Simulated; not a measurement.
# Sr2Pd2Sn6, a composed functional: a self-consistent calculation at fixed positions

Program: an electronic-structure code (development build), plane waves with its own PAW datasets. The cell is strained, with displaced atoms. It was generated, and needn't be a real material.

## Input

Lengths are in Å, energies in eV and positions fractional. Keys for the starting density, mixing and convergence are left out.

```yaml
crystal:
  lattice:
    - [-2.554968, 2.464893, 5.942144]
    - [4.987625, 0.004411, -0.054051]
    - [2.563789, 7.282156, -5.890386]
  atoms:
    - { symbol: Sr, position: [0.002581, 0.999288, 0.001147] }
    - { symbol: Sr, position: [0.494615, 0.019029, 0.480236] }
    - { symbol: Pd, position: [0.465545, 0.650628, 0.188763] }
    - { symbol: Pd, position: [0.96865, 0.652635, 0.69876] }
    - { symbol: Sn, position: [0.115322, 0.248933, 0.623175] }
    - { symbol: Sn, position: [0.624558, 0.261772, 0.128207] }
    - { symbol: Sn, position: [0.340525, 0.727714, 0.870723] }
    - { symbol: Sn, position: [0.868753, 0.749038, 0.37022] }
    - { symbol: Sn, position: [0.12802, 0.406991, 0.30537] }
    - { symbol: Sn, position: [0.596777, 0.416096, 0.792888] }
kpoints:
  mp_grid: { grid: [3, 4, 2], shift: [0.0, 0.0, 0.0] }
magnetization:
  spin_polarized: false
scf:
  occupations: { method: gaussian, width: 0.0113 }
  lower_state_search: "off"
hamiltonian:
  pseudopotentials: { kind: paw }
  xc: { exchange: { pbe: 0.27, rpw86: 0.73 }, correlation: pbe }
basis:
  ecutwfc: 420
```

## Result

- Free energy: -57520.7623 eV per cell, -5752.0762 eV per atom (its zero depends on the PAW datasets)
- Energy extrapolated to zero smearing: -57520.7621 eV per cell
- Valence electrons: 140
- k-points at the start of the run: 14
- Spin: not polarised

Electrons near each atom are the smooth valence density's integral over a sphere (radii in Å: Sr 1.40, Pd 1.40, Sn 1.40). The spheres may overlap, only waves up to 11 Å⁻¹ are summed, and the values aren't ionic charges.

| Atom | Electrons |
|---|---|
| Sr 1 | 7.95 |
| Sr 2 | 7.97 |
| Pd 3 | 17.30 |
| Pd 4 | 17.34 |
| Sn 5 | 12.22 |
| Sn 6 | 12.21 |
| Sn 7 | 12.28 |
| Sn 8 | 12.21 |
| Sn 9 | 12.28 |
| Sn 10 | 12.23 |

Long-wave Fourier components of the smooth valence density, as its integral over the cell times exp(-iG·r), in electrons:

| h k l | d, Å | Re | Im |
|---|---|---|---|
| 0 0 1 | 8.976 | -0.15 | -0.81 |
| 1 0 0 | 6.154 | 0.69 | -3.29 |
| 1 0 -1 | 5.901 | -27.3 | -13.8 |
| 1 -1 -1 | 4.630 | -24.8 | 8.26 |
| 0 1 0 | 4.558 | -24.5 | 12.0 |
| 1 0 1 | 4.521 | -17.9 | 15.0 |
| 0 0 2 | 4.488 | -28.2 | -5.22 |
| 1 -1 0 | 4.379 | 2.38 | -0.79 |
| 0 1 1 | 4.355 | -2.38 | 0.43 |
| 1 0 -2 | 4.231 | -1.77 | -1.04 |
| 1 -1 -2 | 3.893 | -1.06 | 2.23 |
| 0 1 -1 | 3.825 | -0.48 | 3.73 |
| 0 1 2 | 3.489 | 17.5 | -8.39 |
| 1 -1 1 | 3.482 | 17.7 | -2.83 |

This state isn't known to be the ground state.
